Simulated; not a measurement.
# HC6, PBE: a self-consistent calculation at fixed positions

Program: an electronic-structure code (development build), plane waves with its own PAW datasets. The cell is a known structure type with other elements put in, at an estimated volume. It was generated, and needn't be a real material.

## Input

Lengths are in Å, energies in eV and positions fractional. Keys for the starting density, mixing and convergence are left out.

```yaml
crystal:
  lattice:
    - [2.009938, -3.481312, 0.0]
    - [-2.009938, 1.160435, 3.671239]
    - [-2.009938, -3.481312, 0.0]
  atoms:
    - { symbol: H, position: [0.0, 0.0, 0.0] }
    - { symbol: C, position: [0.16, 0.24, 0.625] }
    - { symbol: C, position: [0.865, 0.24, 0.215] }
    - { symbol: C, position: [0.455, 0.24, 0.92] }
    - { symbol: C, position: [0.84, 0.76, 0.375] }
    - { symbol: C, position: [0.135, 0.76, 0.785] }
    - { symbol: C, position: [0.545, 0.76, 0.08] }
kpoints:
  mp_grid: { grid: [6, 5, 5], shift: [0.0, 0.0, 0.0] }
magnetization:
  spin_polarized: false
scf:
  occupations: { method: fermi_dirac, width: 0.1244 }
  lower_state_search: "off"
hamiltonian:
  pseudopotentials: { kind: paw }
  xc: pbe
basis:
  ecutwfc: 420
```

## Result

- Free energy: -1492.9026 eV per cell, -213.2718 eV per atom (its zero depends on the PAW datasets)
- Energy extrapolated to zero smearing: -1492.8384 eV per cell
- Valence electrons: 25
- k-points at the start of the run: 76
- Spin: not polarised

Electrons near each atom are the smooth valence density's integral over a sphere (radii in Å: H 0.66, C 1.06). The spheres may overlap, only waves up to 11 Å⁻¹ are summed, and the values aren't ionic charges.

| Atom | Electrons |
|---|---|
| H 1 | 0.86 |
| C 2 | 3.32 |
| C 3 | 3.32 |
| C 4 | 3.32 |
| C 5 | 3.32 |
| C 6 | 3.32 |
| C 7 | 3.32 |

Long-wave Fourier components of the smooth valence density, as its integral over the cell times exp(-iG·r), in electrons:

| h k l | d, Å | Re | Im |
|---|---|---|---|
| 0 1 0 | 3.671 | 1.62 | 0.00 |
| 0 0 1 | 3.319 | 2.44 | 0.00 |
| 1 0 1 | 3.319 | 2.43 | 0.00 |
| 1 -1 0 | 3.319 | 2.43 | 0.00 |
| 0 1 1 | 2.943 | 1.54 | 0.00 |
| 1 0 0 | 2.943 | 1.54 | 0.00 |
| 1 -1 1 | 2.943 | 1.54 | 0.00 |
| 0 1 -1 | 2.160 | -0.04 | 0.00 |
| 1 1 1 | 2.160 | -0.03 | 0.00 |
| 1 -2 0 | 2.160 | -0.03 | 0.00 |
| 1 0 2 | 2.010 | -2.68 | 0.00 |
| 1 -1 -1 | 2.010 | -2.67 | 0.00 |
| 2 -1 1 | 2.010 | -2.67 | 0.00 |
| 1 1 0 | 1.861 | -0.24 | 0.00 |

This state isn't known to be the ground state.
